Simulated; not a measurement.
# OSH2, PBE: a self-consistent calculation at fixed positions

Program: an electronic-structure code (development build), plane waves with its own PAW datasets. The system is an isolated atom, molecule or cluster in a periodic box.

## Input

Lengths are in Å, energies in eV and positions fractional. Keys for the starting density, mixing and convergence are left out.

```yaml
crystal:
  lattice:
    - [12.7797, 0.0, 0.0]
    - [0.0, 12.303449, 0.0]
    - [0.0, 0.0, 13.106808]
  atoms:
    - { symbol: O, position: [0.438720359, 0.537176752, 0.457119436] }
    - { symbol: S, position: [0.457236354, 0.478595808, 0.572228854] }
    - { symbol: H, position: [0.515227131, 0.54429733, 0.427771146] }
    - { symbol: H, position: [0.561279641, 0.45570267, 0.565414498] }
kpoints:
  mp_grid: { grid: [1, 1, 1], shift: [0.0, 0.0, 0.0] }
magnetization:
  spin_polarized: false
scf:
  occupations: { method: fixed }
  lower_state_search: "off"
hamiltonian:
  pseudopotentials: { kind: paw }
  xc: pbe
basis:
  ecutwfc: 420
```

## Result

- Free energy: -1499.6050 eV per cell, -374.9012 eV per atom (its zero depends on the PAW datasets)
- Valence electrons: 14
- k-points at the start of the run: 1
- Spin: not polarised

Electrons near each atom are the smooth valence density's integral over a sphere (radii in Å: O 0.95, S 1.32, H 0.66). The spheres may overlap, only waves up to 11 Å⁻¹ are summed, and the values aren't ionic charges.

| Atom | Electrons |
|---|---|
| O 1 | 5.78 |
| S 2 | 5.78 |
| H 3 | 0.85 |
| H 4 | 0.75 |

Long-wave Fourier components of the smooth valence density, as its integral over the cell times exp(-iG·r), in electrons:

| h k l | d, Å | Re | Im |
|---|---|---|---|
| 0 0 1 | 13.107 | -12.6 | 0.95 |
| 1 0 0 | 12.780 | -12.8 | -3.47 |
| 0 1 0 | 12.303 | -13.2 | 0.61 |
| 1 0 1 | 9.150 | 11.5 | 2.28 |
| 1 0 -1 | 9.150 | 11.6 | 4.03 |
| 0 1 1 | 8.970 | 12.7 | -1.49 |
| 0 1 -1 | 8.970 | 11.0 | 0.24 |
| 1 1 0 | 8.863 | 12.5 | 2.71 |
| 1 -1 0 | 8.863 | 11.7 | 3.84 |
| 1 1 1 | 7.342 | -11.9 | -1.80 |
| 1 1 -1 | 7.342 | -10.6 | -3.01 |
| 1 -1 1 | 7.342 | -9.65 | -2.56 |
| 1 -1 -1 | 7.342 | -11.4 | -4.54 |
| 0 0 2 | 6.553 | 9.03 | -1.08 |

This state isn't known to be the ground state.
